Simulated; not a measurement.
# PdGd3Sn, PBE: a self-consistent calculation at fixed positions

Program: an electronic-structure code (development build), plane waves with its own PAW datasets. The system is an isolated atom, molecule or cluster in a periodic box.

## Input

Lengths are in Å, energies in eV and positions fractional. Keys for the starting density, mixing and convergence are left out.

```yaml
crystal:
  lattice:
    - [13.068417, 0.0, 0.0]
    - [0.0, 13.068417, 0.0]
    - [0.0, 0.0, 13.068417]
  atoms:
    - { symbol: Pd, position: [0.5, 0.5, 0.5] }
    - { symbol: Gd, position: [0.658765082, 0.5, 0.667112222] }
    - { symbol: Gd, position: [0.39503571, 0.332469679, 0.378987701] }
    - { symbol: Sn, position: [0.553800792, 0.5, 0.315600307] }
    - { symbol: Gd, position: [0.39503571, 0.5, 0.724737126] }
kpoints:
  mp_grid: { grid: [1, 1, 1], shift: [0.0, 0.0, 0.0] }
magnetization:
  spin_polarized: false
scf:
  occupations: { method: gaussian, width: 0.0329 }
  lower_state_search: "off"
hamiltonian:
  pseudopotentials: { kind: paw }
  xc: pbe
basis:
  ecutwfc: 420
```

## Result

- Free energy: -40965.2486 eV per cell, -8193.0497 eV per atom (its zero depends on the PAW datasets)
- Energy extrapolated to zero smearing: -40965.2486 eV per cell
- Valence electrons: 86
- k-points at the start of the run: 1
- Spin: not polarised

Electrons near each atom are the smooth valence density's integral over a sphere (radii in Å: Pd 1.40, Gd 1.40, Sn 1.40). The spheres may overlap, only waves up to 11 Å⁻¹ are summed, and the values aren't ionic charges.

| Atom | Electrons |
|---|---|
| Pd 1 | 17.21 |
| Gd 2 | 15.79 |
| Gd 3 | 15.80 |
| Sn 4 | 12.17 |
| Gd 5 | 15.77 |

Long-wave Fourier components of the smooth valence density, as its integral over the cell times exp(-iG·r), in electrons:

| h k l | d, Å | Re | Im |
|---|---|---|---|
| 0 0 1 | 13.068 | -47.0 | 7.50 |
| 0 1 0 | 13.068 | -74.4 | -14.9 |
| 1 0 0 | 13.068 | -67.3 | -2.03 |
| 0 1 1 | 9.241 | 29.7 | -2.58 |
| 0 1 -1 | 9.241 | 49.3 | 23.4 |
| 1 0 1 | 9.241 | 33.5 | -0.04 |
| 1 0 -1 | 9.241 | 43.3 | 0.71 |
| 1 1 0 | 9.241 | 49.9 | 8.26 |
| 1 -1 0 | 9.241 | 67.2 | -14.4 |
| 1 1 1 | 7.545 | -17.6 | 5.81 |
| 1 1 -1 | 7.545 | -35.5 | -15.2 |
| 1 -1 1 | 7.545 | -44.8 | 10.2 |
| 1 -1 -1 | 7.545 | -32.6 | 12.2 |
| 0 0 2 | 6.534 | -13.4 | 6.16 |

A later search on this cell and these settings reached a state 2.1 meV per atom lower, so the state above isn't the ground state.
